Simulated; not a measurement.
# CuZr2Sb3, a composed functional: a self-consistent calculation at fixed positions

Program: an electronic-structure code (development build), plane waves with its own PAW datasets. The cell is disordered. It was generated, and needn't be a real material.

## Input

Lengths are in Å, energies in eV and positions fractional. Keys for the starting density, mixing and convergence are left out.

```yaml
crystal:
  lattice:
    - [5.509216, -0.456775, 1.018055]
    - [0.202824, 5.439966, 0.498366]
    - [-0.756697, -0.099932, 4.768589]
  atoms:
    - { symbol: Cu, position: [0.489171, 0.793119, 0.784149] }
    - { symbol: Zr, position: [0.049226, 0.954204, 0.535242] }
    - { symbol: Zr, position: [0.649572, 0.309167, 0.729585] }
    - { symbol: Sb, position: [0.334378, 0.475167, 0.248164] }
    - { symbol: Sb, position: [0.84881, 0.565705, 0.198516] }
    - { symbol: Sb, position: [0.536286, 0.009568, 0.260625] }
kpoints:
  mp_grid: { grid: [3, 4, 4], shift: [0.0, 0.5, 0.0] }
magnetization:
  spin_polarized: false
scf:
  occupations: { method: fermi_dirac }
  lower_state_search: "off"
hamiltonian:
  pseudopotentials: { kind: paw }
  xc: { exchange: b88, correlation: pbe }
basis:
  ecutwfc: 420
```

## Result

- Free energy: -34544.0169 eV per cell, -5757.3362 eV per atom (its zero depends on the PAW datasets)
- Energy extrapolated to zero smearing: -34543.9155 eV per cell
- Valence electrons: 88
- k-points at the start of the run: 24
- Spin: not polarised

Electrons near each atom are the smooth valence density's integral over a sphere (radii in Å: Cu 1.40, Zr 1.40, Sb 1.40). The spheres may overlap, only waves up to 11 Å⁻¹ are summed, and the values aren't ionic charges.

| Atom | Electrons |
|---|---|
| Cu 1 | 18.52 |
| Zr 2 | 9.85 |
| Zr 3 | 10.02 |
| Sb 4 | 13.20 |
| Sb 5 | 13.26 |
| Sb 6 | 13.31 |

Long-wave Fourier components of the smooth valence density, as its integral over the cell times exp(-iG·r), in electrons:

| h k l | d, Å | Re | Im |
|---|---|---|---|
| 1 0 0 | 5.617 | -25.3 | 5.87 |
| 0 1 0 | 5.453 | -1.08 | 12.9 |
| 0 0 1 | 4.817 | -2.97 | -7.74 |
| 1 -1 0 | 3.972 | -9.31 | 4.06 |
| 1 1 0 | 3.855 | -3.82 | -6.44 |
| 0 1 1 | 3.732 | -16.3 | 15.4 |
| 1 0 1 | 3.710 | -9.96 | -5.11 |
| 1 0 -1 | 3.606 | -4.04 | 12.1 |
| 0 1 -1 | 3.500 | -2.01 | -8.17 |
| 1 1 1 | 3.111 | 10.0 | 12.4 |
| 1 -1 -1 | 3.105 | 2.41 | 6.05 |
| 1 -1 1 | 3.026 | -13.1 | 2.05 |
| 1 1 -1 | 2.919 | -27.4 | -20.6 |
| 2 0 0 | 2.808 | 17.3 | 5.28 |

This state isn't known to be the ground state.
